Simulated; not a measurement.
# Sb6Be8, PBE: a self-consistent calculation at fixed positions

Program: an electronic-structure code (development build), plane waves with its own PAW datasets. The cell is a known structure type with other elements put in, then strained and with its atoms displaced. It was generated, and needn't be a real material.

## Input

Lengths are in Å, energies in eV and positions fractional. Keys for the starting density, mixing and convergence are left out.

```yaml
crystal:
  lattice:
    - [-4.320667, 4.352109, 3.888718]
    - [4.389347, -4.414318, 4.019607]
    - [4.00234, 4.09599, -3.950926]
  atoms:
    - { symbol: Sb, position: [0.249137, 0.629669, 0.344778] }
    - { symbol: Sb, position: [0.322572, 0.226257, 0.545887] }
    - { symbol: Sb, position: [0.769093, 0.852415, 0.141849] }
    - { symbol: Sb, position: [0.157415, 0.799685, 0.924762] }
    - { symbol: Sb, position: [0.657898, 0.342286, 0.242748] }
    - { symbol: Sb, position: [0.814975, 0.032126, 0.726902] }
    - { symbol: Be, position: [0.161255, 0.154955, 0.191361] }
    - { symbol: Be, position: [0.775655, 0.457561, 0.957596] }
    - { symbol: Be, position: [0.495463, 0.980945, 0.329938] }
    - { symbol: Be, position: [0.022125, 0.87167, 0.557406] }
    - { symbol: Be, position: [0.302025, 0.424218, 0.970672] }
    - { symbol: Be, position: [0.672993, 0.649513, 0.640885] }
    - { symbol: Be, position: [0.067447, 0.424545, 0.552528] }
    - { symbol: Be, position: [0.508365, 0.024001, 0.859869] }
kpoints:
  mp_grid: { grid: [3, 3, 3], shift: [0.5, 0.5, 0.0] }
magnetization:
  spin_polarized: false
scf:
  occupations: { method: fermi_dirac, width: 0.0103 }
  lower_state_search: "off"
hamiltonian:
  pseudopotentials: { kind: paw }
  xc: pbe
basis:
  ecutwfc: 420
```

## Result

- Free energy: -39638.8270 eV per cell, -2831.3448 eV per atom (its zero depends on the PAW datasets)
- Energy extrapolated to zero smearing: -39638.8263 eV per cell
- Valence electrons: 106
- k-points at the start of the run: 14
- Spin: not polarised

Electrons near each atom are the smooth valence density's integral over a sphere (radii in Å: Sb 1.40, Be 1.31). The spheres may overlap, only waves up to 11 Å⁻¹ are summed, and the values aren't ionic charges.

| Atom | Electrons |
|---|---|
| Sb 1 | 13.07 |
| Sb 2 | 13.21 |
| Sb 3 | 13.01 |
| Sb 4 | 13.10 |
| Sb 5 | 13.10 |
| Sb 6 | 13.13 |
| Be 7 | 1.82 |
| Be 8 | 1.35 |
| Be 9 | 1.56 |
| Be 10 | 1.47 |
| Be 11 | 1.25 |
| Be 12 | 1.53 |
| Be 13 | 1.37 |
| Be 14 | 1.54 |

Long-wave Fourier components of the smooth valence density, as its integral over the cell times exp(-iG·r), in electrons:

| h k l | d, Å | Re | Im |
|---|---|---|---|
| 1 -1 0 | 6.178 | 2.14 | -1.99 |
| 0 1 -1 | 5.808 | 4.07 | 0.55 |
| 0 1 0 | 5.795 | 10.1 | 5.10 |
| 0 0 1 | 5.729 | -1.34 | -9.98 |
| 1 0 0 | 5.726 | 0.80 | -0.45 |
| 1 0 -1 | 5.703 | 4.76 | 2.83 |
| 1 -1 1 | 4.215 | -9.25 | 0.67 |
| 1 -1 -1 | 4.186 | -0.77 | -9.97 |
| 1 1 -1 | 3.953 | 9.18 | 1.72 |
| 1 -2 1 | 3.515 | -27.0 | -34.2 |
| 1 -2 0 | 3.504 | 24.9 | 18.1 |
| 2 -1 0 | 3.458 | -11.4 | 18.9 |
| 2 -1 -1 | 3.445 | -13.0 | 32.2 |
| 0 2 -1 | 3.364 | -10.0 | 10.3 |

This state isn't known to be the ground state.
